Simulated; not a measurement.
# Ag8S4, r2SCAN: a self-consistent calculation at fixed positions

Program: an electronic-structure code (development build), plane waves with its own PAW datasets. The cell is a slab in vacuum. It was generated, and needn't be a real material.

## Input

Lengths are in Å, energies in eV and positions fractional. Keys for the starting density, mixing and convergence are left out.

```yaml
crystal:
  lattice:
    - [8.121179, 0.0, 0.0]
    - [-0.092443, -7.155907, 0.0]
    - [0.0, 0.0, 17.202258]
  atoms:
    - { symbol: Ag, position: [0.279518, 0.008886, 0.065429] }
    - { symbol: Ag, position: [0.173687, 0.512149, 0.058299] }
    - { symbol: Ag, position: [0.618111, 0.973262, 0.183577] }
    - { symbol: Ag, position: [0.733688, 0.47663, 0.189994] }
    - { symbol: Ag, position: [0.359274, 0.309949, 0.197579] }
    - { symbol: Ag, position: [8.0e-06, 0.811139, 0.177628] }
    - { symbol: Ag, position: [0.548072, 0.675269, 0.052426] }
    - { symbol: Ag, position: [0.907662, 0.172324, 0.07444] }
    - { symbol: S, position: [0.052183, 0.220323, 0.215011] }
    - { symbol: S, position: [0.312084, 0.729531, 0.154046] }
    - { symbol: S, position: [0.859681, 0.764468, 0.033774] }
    - { symbol: S, position: [0.594404, 0.259387, 0.092842] }
kpoints:
  mp_grid: { grid: [3, 3, 1], shift: [0.0, 0.0, 0.0] }
magnetization:
  spin_polarized: false
scf:
  occupations: { method: fermi_dirac, width: 0.0622 }
  lower_state_search: "off"
hamiltonian:
  pseudopotentials: { kind: paw }
  xc: r2scan
basis:
  ecutwfc: 500
```

## Result

- Free energy: -64448.9919 eV per cell, -5370.7493 eV per atom (its zero depends on the PAW datasets)
- Energy extrapolated to zero smearing: -64448.9880 eV per cell
- Valence electrons: 176
- k-points at the start of the run: 5
- Spin: not polarised

Electrons near each atom are the smooth valence density's integral over a sphere (radii in Å: Ag 1.40, S 1.32). The spheres may overlap, only waves up to 11 Å⁻¹ are summed, and the values aren't ionic charges.

| Atom | Electrons |
|---|---|
| Ag 1 | 17.84 |
| Ag 2 | 17.84 |
| Ag 3 | 17.82 |
| Ag 4 | 17.83 |
| Ag 5 | 17.89 |
| Ag 6 | 17.85 |
| Ag 7 | 17.88 |
| Ag 8 | 17.85 |
| S 9 | 5.06 |
| S 10 | 5.24 |
| S 11 | 5.05 |
| S 12 | 5.21 |

Long-wave Fourier components of the smooth valence density, as its integral over the cell times exp(-iG·r), in electrons:

| h k l | d, Å | Re | Im |
|---|---|---|---|
| 0 0 1 | 17.202 | 113 | -113 |
| 0 0 2 | 8.601 | 0.29 | -116 |
| 1 0 0 | 8.120 | -3.39 | -1.75 |
| 1 0 1 | 7.343 | 4.03 | -2.64 |
| 1 0 -1 | 7.343 | -4.77 | -10.3 |
| 0 1 0 | 7.156 | 0.88 | 0.85 |
| 0 1 1 | 6.607 | -3.92 | 4.34 |
| 0 1 -1 | 6.607 | 5.94 | 7.67 |
| 1 0 2 | 5.905 | 4.07 | -13.1 |
| 1 0 -2 | 5.905 | 5.16 | -16.1 |
| 0 0 3 | 5.734 | -41.2 | -41.4 |
| 0 1 2 | 5.501 | -0.14 | 6.68 |
| 0 1 -2 | 5.501 | -1.18 | 15.7 |
| 1 -1 0 | 5.404 | 9.93 | 1.86 |

This state isn't known to be the ground state.
